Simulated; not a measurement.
# RuMn, PBE: a self-consistent calculation at fixed positions

Program: an electronic-structure code (development build), plane waves with its own PAW datasets. The cell is a known structure type with other elements put in, then strained and with its atoms displaced. It was generated, and needn't be a real material.

## Input

Lengths are in Å, energies in eV and positions fractional. Keys for the starting density, mixing and convergence are left out.

```yaml
crystal:
  lattice:
    - [3.122948, 0.027876, 0.009525]
    - [0.027876, 3.125957, 0.033461]
    - [0.009525, 0.033461, 3.125702]
  atoms:
    - { symbol: Ru, position: [0.52273, 0.48065, 0.560756] }
    - { symbol: Mn, position: [0.032371, 0.928004, 0.013879] }
kpoints:
  mp_grid: { grid: [6, 6, 6], shift: [0.0, 0.0, 0.0] }
magnetization:
  spin_polarized: false
scf:
  occupations: { method: fermi_dirac }
  lower_state_search: "off"
hamiltonian:
  pseudopotentials: { kind: paw }
  xc: pbe
basis:
  ecutwfc: 420
```

## Result

- Free energy: -9776.2276 eV per cell, -4888.1138 eV per atom (its zero depends on the PAW datasets)
- Energy extrapolated to zero smearing: -9776.1293 eV per cell
- Valence electrons: 31
- k-points at the start of the run: 112
- Spin: not polarised

Electrons near each atom are the smooth valence density's integral over a sphere (radii in Å: Ru 1.40, Mn 1.40). The spheres may overlap, only waves up to 11 Å⁻¹ are summed, and the values aren't ionic charges.

| Atom | Electrons |
|---|---|
| Ru 1 | 14.97 |
| Mn 2 | 14.49 |

Long-wave Fourier components of the smooth valence density, as its integral over the cell times exp(-iG·r), in electrons:

| h k l | d, Å | Re | Im |
|---|---|---|---|
| 0 0 1 | 3.125 | 1.36 | 2.82 |
| 0 1 0 | 3.125 | -0.34 | 3.48 |
| 1 0 0 | 3.123 | 0.55 | -0.74 |
| 0 1 1 | 2.234 | 14.3 | 1.21 |
| 1 1 0 | 2.229 | 14.8 | 1.89 |
| 1 0 1 | 2.215 | 13.7 | -5.71 |
| 1 0 -1 | 2.203 | 14.6 | 0.62 |
| 1 -1 0 | 2.189 | 12.8 | -6.67 |
| 0 1 -1 | 2.187 | 12.7 | 7.34 |
| 1 1 1 | 1.831 | 2.16 | 3.02 |
| 1 -1 -1 | 1.802 | 0.87 | -4.13 |
| 1 1 -1 | 1.798 | 1.82 | 0.51 |
| 1 -1 1 | 1.784 | 1.11 | -1.63 |
| 0 0 2 | 1.563 | 7.90 | -3.33 |

This state isn't known to be the ground state.
